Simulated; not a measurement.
# AgMgAs, PBE: a self-consistent calculation at fixed positions

Program: an electronic-structure code (development build), plane waves with its own PAW datasets. The cell is a slab in vacuum. It was generated, and needn't be a real material.

## Input

Lengths are in Å, energies in eV and positions fractional. Keys for the starting density, mixing and convergence are left out.

```yaml
crystal:
  lattice:
    - [4.409229, 0.0, 0.0]
    - [-2.243859, -3.836632, 0.0]
    - [0.0, 0.0, 16.567216]
  atoms:
    - { symbol: Ag, position: [0.434925, 0.638993, 0.109688] }
    - { symbol: Mg, position: [0.096747, 0.968812, 0.059466] }
    - { symbol: As, position: [0.762614, 0.202785, 0.16661] }
kpoints:
  mp_grid: { grid: [5, 5, 1], shift: [0.0, 0.5, 0.0] }
magnetization:
  spin_polarized: false
scf:
  occupations: { method: fermi_dirac }
  lower_state_search: "off"
hamiltonian:
  pseudopotentials: { kind: paw }
  xc: pbe
basis:
  ecutwfc: 420
```

## Result

- Free energy: -14369.3464 eV per cell, -4789.7821 eV per atom (its zero depends on the PAW datasets)
- Energy extrapolated to zero smearing: -14369.3206 eV per cell
- Valence electrons: 44
- k-points at the start of the run: 13
- Spin: not polarised

Electrons near each atom are the smooth valence density's integral over a sphere (radii in Å: Ag 1.40, Mg 1.40, As 1.40). The spheres may overlap, only waves up to 11 Å⁻¹ are summed, and the values aren't ionic charges.

| Atom | Electrons |
|---|---|
| Ag 1 | 18.22 |
| Mg 2 | 8.87 |
| As 3 | 13.92 |

Long-wave Fourier components of the smooth valence density, as its integral over the cell times exp(-iG·r), in electrons:

| h k l | d, Å | Re | Im |
|---|---|---|---|
| 0 0 1 | 16.567 | 30.9 | -28.4 |
| 0 0 2 | 8.284 | 3.17 | -36.2 |
| 0 0 3 | 5.522 | -17.3 | -22.6 |
| 0 0 4 | 4.142 | -19.5 | -3.54 |
| 1 -1 0 | 3.840 | -1.22 | 12.7 |
| 0 1 0 | 3.837 | 1.53 | 1.69 |
| 1 0 0 | 3.806 | -6.15 | 1.29 |
| 1 -1 1 | 3.741 | 13.1 | 12.3 |
| 1 -1 -1 | 3.741 | -7.58 | 3.12 |
| 0 1 1 | 3.738 | -0.34 | 4.68 |
| 0 1 -1 | 3.738 | 3.29 | 4.22 |
| 1 0 1 | 3.709 | 0.60 | 2.52 |
| 1 0 -1 | 3.709 | -8.46 | -8.02 |
| 1 -1 2 | 3.484 | 22.4 | -1.89 |

This state isn't known to be the ground state.
